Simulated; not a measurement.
# Cs2U2Cu2Se6, PBE: a self-consistent calculation at fixed positions

Program: an electronic-structure code (development build), plane waves with its own PAW datasets. The cell matches entry 4320318 of the Crystallography Open Database, at 1.035 times its volume per atom.

## Input

Lengths are in Å, energies in eV and positions fractional. Keys for the starting density, mixing and convergence are left out.

```yaml
crystal:
  lattice:
    - [4.192614, 0.0, 0.0]
    - [2.096307, -7.985016, 0.0]
    - [0.0, 0.0, -10.843759]
  atoms:
    - { symbol: Cs, position: [0.74208, 0.51584, 0.75] }
    - { symbol: Cs, position: [0.25792, 0.48416, 0.25] }
    - { symbol: U, position: [0.0, 0.0, 0.0] }
    - { symbol: U, position: [0.0, 0.0, 0.5] }
    - { symbol: Cu, position: [0.46548, 0.06904, 0.75] }
    - { symbol: Cu, position: [0.53452, 0.93096, 0.25] }
    - { symbol: Se, position: [0.38121, 0.23758, 0.94283] }
    - { symbol: Se, position: [0.61879, 0.76242, 0.44283] }
    - { symbol: Se, position: [0.61879, 0.76242, 0.05717] }
    - { symbol: Se, position: [0.38121, 0.23758, 0.55717] }
    - { symbol: Se, position: [0.05695, 0.8861, 0.75] }
    - { symbol: Se, position: [0.94305, 0.1139, 0.25] }
kpoints:
  mp_grid: { grid: [5, 3, 2], shift: [0.5, 0.0, 0.0] }
magnetization:
  spin_polarized: false
scf:
  occupations: { method: fermi_dirac, width: 0.0274 }
  lower_state_search: "off"
hamiltonian:
  pseudopotentials: { kind: paw }
  xc: pbe
basis:
  ecutwfc: 420
```

## Result

- Free energy: -85599.1855 eV per cell, -7133.2655 eV per atom (its zero depends on the PAW datasets)
- Energy extrapolated to zero smearing: -85599.1274 eV per cell
- Valence electrons: 180
- k-points at the start of the run: 16
- Spin: not polarised

Electrons near each atom are the smooth valence density's integral over a sphere (radii in Å: Cs 1.40, U 1.40, Cu 1.40, Se 1.40). The spheres may overlap, only waves up to 11 Å⁻¹ are summed, and the values aren't ionic charges.

| Atom | Electrons |
|---|---|
| Cs 1 | 6.72 |
| Cs 2 | 6.72 |
| U 3 | 10.78 |
| U 4 | 10.78 |
| Cu 5 | 18.49 |
| Cu 6 | 18.49 |
| Se 7 | 15.10 |
| Se 8 | 15.10 |
| Se 9 | 15.10 |
| Se 10 | 15.10 |
| Se 11 | 15.15 |
| Se 12 | 15.15 |

Long-wave Fourier components of the smooth valence density, as the integral over the cell of the density times exp(-iG·r), in electrons:

| h k l | d, Å | Re | Im |
|---|---|---|---|
| 0 1 0 | 7.985 | 69.5 | 0.00 |
| 0 1 1 | 6.430 | 14.9 | 0.00 |
| 0 1 -1 | 6.430 | -14.9 | 0.00 |
| 0 0 2 | 5.422 | -12.4 | 0.00 |
| 0 1 2 | 4.486 | -19.1 | 0.00 |
| 0 1 -2 | 4.486 | -19.1 | 0.00 |
| 1 0 0 | 4.055 | -29.9 | 0.00 |
| 1 1 0 | 4.055 | -29.9 | 0.00 |
| 0 2 0 | 3.993 | -1.01 | 0.00 |
| 1 0 1 | 3.798 | 18.7 | 0.00 |
| 1 0 -1 | 3.798 | -18.7 | 0.00 |
| 1 1 1 | 3.798 | -18.7 | 0.00 |
| 1 1 -1 | 3.798 | 18.7 | 0.00 |
| 0 2 1 | 3.747 | 4.03 | 0.00 |

This state isn't known to be the ground state.
